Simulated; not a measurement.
# BrB12, a composed functional: a self-consistent calculation at fixed positions

Program: an electronic-structure code (development build), plane waves with its own PAW datasets. The cell is a known structure type with other elements put in, at an estimated volume. It was generated, and needn't be a real material.

## Input

Lengths are in Å, energies in eV and positions fractional. Keys for the starting density, mixing and convergence are left out.

```yaml
crystal:
  lattice:
    - [0.0, 3.800889, 3.800889]
    - [3.800889, 0.0, 3.800889]
    - [3.800889, 3.800889, 0.0]
  atoms:
    - { symbol: Br, position: [0.0, 0.0, 0.0] }
    - { symbol: B, position: [0.832, 0.5, 0.5] }
    - { symbol: B, position: [0.832, 0.5, 0.168] }
    - { symbol: B, position: [0.5, 0.832, 0.168] }
    - { symbol: B, position: [0.5, 0.832, 0.5] }
    - { symbol: B, position: [0.168, 0.5, 0.5] }
    - { symbol: B, position: [0.5, 0.168, 0.5] }
    - { symbol: B, position: [0.5, 0.168, 0.832] }
    - { symbol: B, position: [0.168, 0.5, 0.832] }
    - { symbol: B, position: [0.168, 0.832, 0.5] }
    - { symbol: B, position: [0.5, 0.5, 0.832] }
    - { symbol: B, position: [0.5, 0.5, 0.168] }
    - { symbol: B, position: [0.832, 0.168, 0.5] }
kpoints:
  mp_grid: { grid: [4, 4, 4], shift: [0.0, 0.0, 0.0] }
magnetization:
  spin_polarized: false
scf:
  occupations: { method: fermi_dirac, width: 0.0597 }
  lower_state_search: "off"
hamiltonian:
  pseudopotentials: { kind: paw }
  xc: { exchange: { slater: 0.4, rpbe: 0.6 }, correlation: pbe }
basis:
  ecutwfc: 420
```

## Result

- Free energy: -4559.1560 eV per cell, -350.7043 eV per atom (its zero depends on the PAW datasets)
- Energy extrapolated to zero smearing: -4559.1185 eV per cell
- Valence electrons: 43
- k-points at the start of the run: 8
- Spin: not polarised

Electrons near each atom are the smooth valence density's integral over a sphere (radii in Å: Br 1.40, B 1.15). The spheres may overlap, only waves up to 11 Å⁻¹ are summed, and the values aren't ionic charges.

| Atom | Electrons |
|---|---|
| Br 1 | 5.97 |
| B 2 | 3.29 |
| B 3 | 3.29 |
| B 4 | 3.29 |
| B 5 | 3.29 |
| B 6 | 3.29 |
| B 7 | 3.29 |
| B 8 | 3.29 |
| B 9 | 3.29 |
| B 10 | 3.29 |
| B 11 | 3.29 |
| B 12 | 3.29 |
| B 13 | 3.29 |

Long-wave Fourier components of the smooth valence density, as its integral over the cell times exp(-iG·r), in electrons:

| h k l | d, Å | Re | Im |
|---|---|---|---|
| 1 1 1 | 4.389 | -1.79 | 0.00 |
| 0 0 1 | 4.389 | -1.79 | 0.00 |
| 0 1 0 | 4.389 | -1.79 | 0.00 |
| 1 0 0 | 4.389 | -1.79 | 0.00 |
| 0 1 1 | 3.801 | 3.91 | 0.00 |
| 1 0 1 | 3.801 | 3.91 | 0.00 |
| 1 1 0 | 3.801 | 3.91 | 0.00 |
| 0 1 -1 | 2.688 | -1.13 | 0.00 |
| 1 0 -1 | 2.688 | -1.13 | 0.00 |
| 1 1 2 | 2.688 | -1.13 | 0.00 |
| 1 2 1 | 2.688 | -1.13 | 0.00 |
| 1 -1 0 | 2.688 | -1.13 | 0.00 |
| 2 1 1 | 2.688 | -1.13 | 0.00 |
| 0 1 2 | 2.292 | 3.78 | 0.00 |

This state isn't known to be the ground state.
